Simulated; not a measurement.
# Ni2Sb2Br6, a composed functional: a self-consistent calculation at fixed positions

Program: an electronic-structure code (development build), plane waves with its own PAW datasets. The cell is a known structure type with other elements put in, at an estimated volume. It was generated, and needn't be a real material.

## Input

Lengths are in Å, energies in eV and positions fractional. Keys for the starting density, mixing and convergence are left out.

```yaml
crystal:
  lattice:
    - [3.489871, 6.044632, 0.0]
    - [-3.489871, 6.044632, 0.0]
    - [0.0, 0.0, 5.961784]
  atoms:
    - { symbol: Ni, position: [0.0, 0.0, 0.0] }
    - { symbol: Ni, position: [0.0, 0.0, 0.5] }
    - { symbol: Sb, position: [0.3333, 0.3334, 0.75] }
    - { symbol: Sb, position: [0.6666, 0.6667, 0.25] }
    - { symbol: Br, position: [0.157, 0.686, 0.25] }
    - { symbol: Br, position: [0.314, 0.843, 0.75] }
    - { symbol: Br, position: [0.157, 0.157, 0.25] }
    - { symbol: Br, position: [0.843, 0.314, 0.75] }
    - { symbol: Br, position: [0.686, 0.157, 0.25] }
    - { symbol: Br, position: [0.843, 0.843, 0.75] }
kpoints:
  mp_grid: { grid: [3, 3, 3], shift: [0.0, 0.0, 0.5] }
magnetization:
  spin_polarized: false
scf:
  occupations: { method: fermi_dirac }
  lower_state_search: "off"
hamiltonian:
  pseudopotentials: { kind: paw }
  xc: { exchange: r2scan, correlation: pbesol }
basis:
  ecutwfc: 500
```

## Result

- Free energy: -41509.9132 eV per cell, -4150.9913 eV per atom (its zero depends on the PAW datasets)
- Energy extrapolated to zero smearing: -41509.6766 eV per cell
- Valence electrons: 108
- k-points at the start of the run: 8
- Spin: not polarised

Electrons near each atom are the smooth valence density's integral over a sphere (radii in Å: Ni 1.38, Sb 1.40, Br 1.40). The spheres may overlap, only waves up to 11 Å⁻¹ are summed, and the values aren't ionic charges.

| Atom | Electrons |
|---|---|
| Ni 1 | 17.76 |
| Ni 2 | 17.76 |
| Sb 3 | 12.70 |
| Sb 4 | 12.70 |
| Br 5 | 6.15 |
| Br 6 | 6.15 |
| Br 7 | 6.15 |
| Br 8 | 6.15 |
| Br 9 | 6.15 |
| Br 10 | 6.15 |

Long-wave Fourier components of the smooth valence density, as its integral over the cell times exp(-iG·r), in electrons:

| h k l | d, Å | Re | Im |
|---|---|---|---|
| 0 1 0 | 6.045 | 28.4 | 0.00 |
| 1 0 0 | 6.045 | 28.4 | 0.00 |
| 1 1 0 | 6.045 | 28.4 | 0.00 |
| 0 1 1 | 4.245 | 12.3 | -0.01 |
| 0 1 -1 | 4.245 | -12.3 | 0.01 |
| 1 0 1 | 4.245 | 12.3 | 0.01 |
| 1 0 -1 | 4.245 | -12.3 | -0.01 |
| 1 1 1 | 4.245 | -12.3 | 0.00 |
| 1 1 -1 | 4.245 | 12.3 | 0.00 |
| 1 -1 0 | 3.490 | 41.5 | 0.01 |
| 1 2 0 | 3.490 | 41.5 | -0.01 |
| 2 1 0 | 3.490 | 41.5 | 0.01 |
| 0 2 0 | 3.022 | 9.86 | 0.01 |
| 2 0 0 | 3.022 | 9.86 | -0.01 |

This state isn't known to be the ground state.
